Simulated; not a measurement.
# Zn2Ir2Nd, r2SCAN: a self-consistent calculation at fixed positions

Program: an electronic-structure code (development build), plane waves with its own PAW datasets. The cell is a known structure type with other elements put in, then strained and with its atoms displaced. It was generated, and needn't be a real material.

## Input

Lengths are in Å, energies in eV and positions fractional. Keys for the starting density, mixing and convergence are left out.

```yaml
crystal:
  lattice:
    - [0.000992, 4.13177, -0.001428]
    - [4.13161, 0.000992, 0.00156]
    - [2.06445, 2.068075, -4.901219]
  atoms:
    - { symbol: Zn, position: [0.367292, 0.372673, 0.252986] }
    - { symbol: Zn, position: [0.627383, 0.627839, 0.745218] }
    - { symbol: Ir, position: [0.754199, 0.235215, 0.492715] }
    - { symbol: Ir, position: [0.259645, 0.731334, 0.51067] }
    - { symbol: Nd, position: [0.006255, 0.000253, 0.998951] }
kpoints:
  mp_grid: { grid: [5, 5, 4], shift: [0.0, 0.0, 0.5] }
magnetization:
  spin_polarized: false
scf:
  occupations: { method: fermi_dirac, width: 0.0124 }
  lower_state_search: standard
hamiltonian:
  pseudopotentials: { kind: paw }
  xc: r2scan
basis:
  ecutwfc: 500
```

## Result

- Free energy: -37892.6504 eV per cell, -7578.5301 eV per atom (its zero depends on the PAW datasets)
- Energy extrapolated to zero smearing: -37892.6460 eV per cell
- Valence electrons: 72
- k-points at the start of the run: 50
- Spin: not polarised

Electrons near each atom are the smooth valence density's integral over a sphere (radii in Å: Zn 1.40, Ir 1.40, Nd 1.40). The spheres may overlap, only waves up to 11 Å⁻¹ are summed, and the values aren't ionic charges.

| Atom | Electrons |
|---|---|
| Zn 1 | 12.12 |
| Zn 2 | 12.18 |
| Ir 3 | 16.23 |
| Ir 4 | 16.23 |
| Nd 5 | 11.55 |

Long-wave Fourier components of the smooth valence density, as its integral over the cell times exp(-iG·r), in electrons:

| h k l | d, Å | Re | Im |
|---|---|---|---|
| 0 0 1 | 4.901 | -18.0 | 0.36 |
| 1 0 1 | 3.808 | -3.33 | -0.68 |
| 0 1 0 | 3.808 | -5.11 | -0.03 |
| 1 0 0 | 3.806 | -4.99 | -0.54 |
| 0 1 1 | 3.806 | -6.00 | -0.12 |
| 1 1 1 | 2.922 | 3.58 | -0.87 |
| 1 -1 0 | 2.921 | 3.74 | 2.98 |
| 0 1 -1 | 2.564 | 17.6 | 0.00 |
| 1 0 2 | 2.564 | 14.0 | 0.32 |
| 1 0 -1 | 2.562 | 15.9 | -0.09 |
| 0 1 2 | 2.562 | 18.0 | 0.31 |
| 1 -1 1 | 2.510 | 20.9 | -2.74 |
| 1 1 0 | 2.510 | 20.5 | 0.79 |
| 1 1 2 | 2.510 | 21.2 | 0.51 |

This state isn't known to be the ground state.
